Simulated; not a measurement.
# RhRu2Ge2, r2SCAN: a self-consistent calculation at fixed positions

Program: an electronic-structure code (development build), plane waves with its own PAW datasets. The cell is a known structure type with other elements put in, at an estimated volume. It was generated, and needn't be a real material.

## Input

Lengths are in Å, energies in eV and positions fractional. Keys for the starting density, mixing and convergence are left out.

```yaml
crystal:
  lattice:
    - [0.0, 4.017642, 0.0]
    - [4.017642, 0.0, 0.0]
    - [2.008821, 2.008821, -4.677105]
  atoms:
    - { symbol: Rh, position: [0.0, 0.0, 0.0] }
    - { symbol: Ru, position: [0.75, 0.25, 0.5] }
    - { symbol: Ru, position: [0.25, 0.75, 0.5] }
    - { symbol: Ge, position: [0.371, 0.371, 0.258] }
    - { symbol: Ge, position: [0.629, 0.629, 0.742] }
kpoints:
  mp_grid: { grid: [5, 5, 4], shift: [0.5, 0.5, 0.0] }
magnetization:
  spin_polarized: false
scf:
  occupations: { method: fermi_dirac }
  lower_state_search: "off"
hamiltonian:
  pseudopotentials: { kind: paw }
  xc: r2scan
basis:
  ecutwfc: 500
```

## Result

- Free energy: -26800.7511 eV per cell, -5360.1502 eV per atom (its zero depends on the PAW datasets)
- Energy extrapolated to zero smearing: -26800.6402 eV per cell
- Valence electrons: 77
- k-points at the start of the run: 33
- Spin: not polarised

Electrons near each atom are the smooth valence density's integral over a sphere (radii in Å: Rh 1.40, Ru 1.40, Ge 1.40). The spheres may overlap, only waves up to 11 Å⁻¹ are summed, and the values aren't ionic charges.

| Atom | Electrons |
|---|---|
| Rh 1 | 15.92 |
| Ru 2 | 15.60 |
| Ru 3 | 15.60 |
| Ge 4 | 13.87 |
| Ge 5 | 13.87 |

Long-wave Fourier components of the smooth valence density, as its integral over the cell times exp(-iG·r), in electrons:

| h k l | d, Å | Re | Im |
|---|---|---|---|
| 0 0 1 | 4.677 | -13.1 | 0.00 |
| 0 1 0 | 3.692 | -2.40 | 0.00 |
| 0 1 1 | 3.692 | -2.40 | 0.00 |
| 1 0 0 | 3.692 | -2.40 | 0.00 |
| 1 0 1 | 3.692 | -2.40 | 0.00 |
| 1 1 1 | 2.841 | 10.6 | 0.00 |
| 1 -1 0 | 2.841 | 10.6 | 0.00 |
| 0 1 2 | 2.463 | 21.9 | 0.00 |
| 0 1 -1 | 2.463 | 21.9 | 0.00 |
| 1 0 2 | 2.463 | 21.9 | 0.00 |
| 1 0 -1 | 2.463 | 21.9 | 0.00 |
| 1 1 0 | 2.428 | 23.1 | 0.00 |
| 1 1 2 | 2.428 | 23.1 | 0.00 |
| 1 -1 1 | 2.428 | 23.1 | 0.00 |

This state isn't known to be the ground state.
